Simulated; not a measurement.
# BaSi2, PBE: a self-consistent calculation at fixed positions

Program: an electronic-structure code (development build), plane waves with its own PAW datasets. The cell is a known structure type with other elements put in, then strained and with its atoms displaced. It was generated, and needn't be a real material.

## Input

Lengths are in Å, energies in eV and positions fractional. Keys for the starting density, mixing and convergence are left out.

```yaml
crystal:
  lattice:
    - [2.149758, 3.765683, -0.043917]
    - [-2.193754, 3.791084, 0.034992]
    - [-0.094073, -0.006143, 5.162863]
  atoms:
    - { symbol: Ba, position: [0.032227, 0.978316, 0.513619] }
    - { symbol: Si, position: [0.708792, 0.633334, 0.958148] }
    - { symbol: Si, position: [0.279817, 0.402134, 0.108457] }
kpoints:
  mp_grid: { grid: [5, 5, 4], shift: [0.5, 0.0, 0.0] }
magnetization:
  spin_polarized: false
scf:
  occupations: { method: fermi_dirac, width: 0.0462 }
  lower_state_search: "off"
hamiltonian:
  pseudopotentials: { kind: paw }
  xc: pbe
basis:
  ecutwfc: 420
```

## Result

- Free energy: -7221.5807 eV per cell, -2407.1936 eV per atom (its zero depends on the PAW datasets)
- Energy extrapolated to zero smearing: -7221.5765 eV per cell
- Valence electrons: 18
- k-points at the start of the run: 51
- Spin: not polarised

Electrons near each atom are the smooth valence density's integral over a sphere (radii in Å: Ba 1.40, Si 1.40). The spheres may overlap, only waves up to 11 Å⁻¹ are summed, and the values aren't ionic charges.

| Atom | Electrons |
|---|---|
| Ba 1 | 7.40 |
| Si 2 | 3.19 |
| Si 3 | 3.23 |

Long-wave Fourier components of the smooth valence density, as its integral over the cell times exp(-iG·r), in electrons:

| h k l | d, Å | Re | Im |
|---|---|---|---|
| 0 0 1 | 5.160 | -2.04 | -0.41 |
| 0 1 0 | 3.783 | 2.12 | 0.97 |
| 1 1 0 | 3.778 | 3.05 | -0.18 |
| 1 0 0 | 3.745 | 3.90 | -1.00 |
| 0 1 1 | 3.096 | -5.79 | 0.57 |
| 1 0 -1 | 3.079 | -2.86 | 0.58 |
| 1 1 -1 | 3.052 | -5.44 | -0.33 |
| 1 1 1 | 3.045 | -3.43 | 0.53 |
| 0 1 -1 | 3.008 | -4.00 | -0.82 |
| 1 0 1 | 2.985 | -4.56 | 1.19 |
| 0 0 2 | 2.580 | 2.86 | -0.62 |
| 1 2 0 | 2.190 | 1.84 | 0.03 |
| 1 -1 0 | 2.171 | 1.56 | -0.43 |
| 2 1 0 | 2.168 | 1.59 | -0.38 |

This state isn't known to be the ground state.
